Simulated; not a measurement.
# SF4, r2SCAN: a self-consistent calculation at fixed positions

Program: an electronic-structure code (development build), plane waves with its own PAW datasets. The system is an isolated atom, molecule or cluster in a periodic box.

## Input

Lengths are in Å, energies in eV and positions fractional. Keys for the starting density, mixing and convergence are left out.

```yaml
crystal:
  lattice:
    - [9.883318, 0.0, 0.0]
    - [0.0, 9.883318, 0.0]
    - [0.0, 0.0, 9.883318]
  atoms:
    - { symbol: S, position: [0.5, 0.5, 0.5] }
    - { symbol: F, position: [0.592654685, 0.592654685, 0.592654685] }
    - { symbol: F, position: [0.592654685, 0.407345315, 0.407345315] }
    - { symbol: F, position: [0.407345315, 0.592654685, 0.407345315] }
    - { symbol: F, position: [0.407345315, 0.407345315, 0.592654685] }
kpoints:
  mp_grid: { grid: [1, 1, 1], shift: [0.0, 0.0, 0.0] }
magnetization:
  spin_polarized: true
scf:
  occupations: { method: gaussian, width: 0.0178 }
hamiltonian:
  pseudopotentials: { kind: paw }
  xc: r2scan
total_charge: 1
basis:
  ecutwfc: 500
```

## Result

- Free energy: -4131.5472 eV per cell, -826.3094 eV per atom (its zero depends on the PAW datasets)
- Energy extrapolated to zero smearing: -4131.5472 eV per cell
- Valence electrons: 33
- k-points at the start of the run: 1
- Spin: collinear
- Total spin moment of the cell: about 1.0 μB

Electrons near each atom are the smooth valence density's integral over a sphere (radii in Å: S 1.32, F 0.96). The spheres may overlap, only waves up to 11 Å⁻¹ are summed, and the values aren't ionic charges. The spin moments are the program's own, from other spheres that don't overlap.

| Atom | Electrons | Spin moment, μB |
|---|---|---|
| S 1 | 8.14 | 0.16 |
| F 2 | 6.73 | 0.16 |
| F 3 | 6.73 | 0.16 |
| F 4 | 6.73 | 0.16 |
| F 5 | 6.73 | 0.16 |

Long-wave Fourier components of the smooth valence density, as its integral over the cell times exp(-iG·r), in electrons:

| h k l | d, Å | Re | Im |
|---|---|---|---|
| 0 0 1 | 9.883 | -27.4 | 0.00 |
| 0 1 0 | 9.883 | -27.4 | 0.00 |
| 1 0 0 | 9.883 | -27.4 | 0.00 |
| 0 1 1 | 6.989 | 22.9 | 0.00 |
| 0 1 -1 | 6.989 | 22.9 | 0.00 |
| 1 0 1 | 6.989 | 22.9 | 0.00 |
| 1 0 -1 | 6.989 | 22.9 | 0.00 |
| 1 1 0 | 6.989 | 22.9 | 0.00 |
| 1 -1 0 | 6.989 | 22.9 | 0.00 |
| 1 1 1 | 5.706 | -19.1 | -4.27 |
| 1 1 -1 | 5.706 | -19.1 | 4.27 |
| 1 -1 1 | 5.706 | -19.1 | 4.27 |
| 1 -1 -1 | 5.706 | -19.1 | -4.27 |
| 0 0 2 | 4.942 | 13.8 | 0.00 |

This state isn't known to be the ground state.
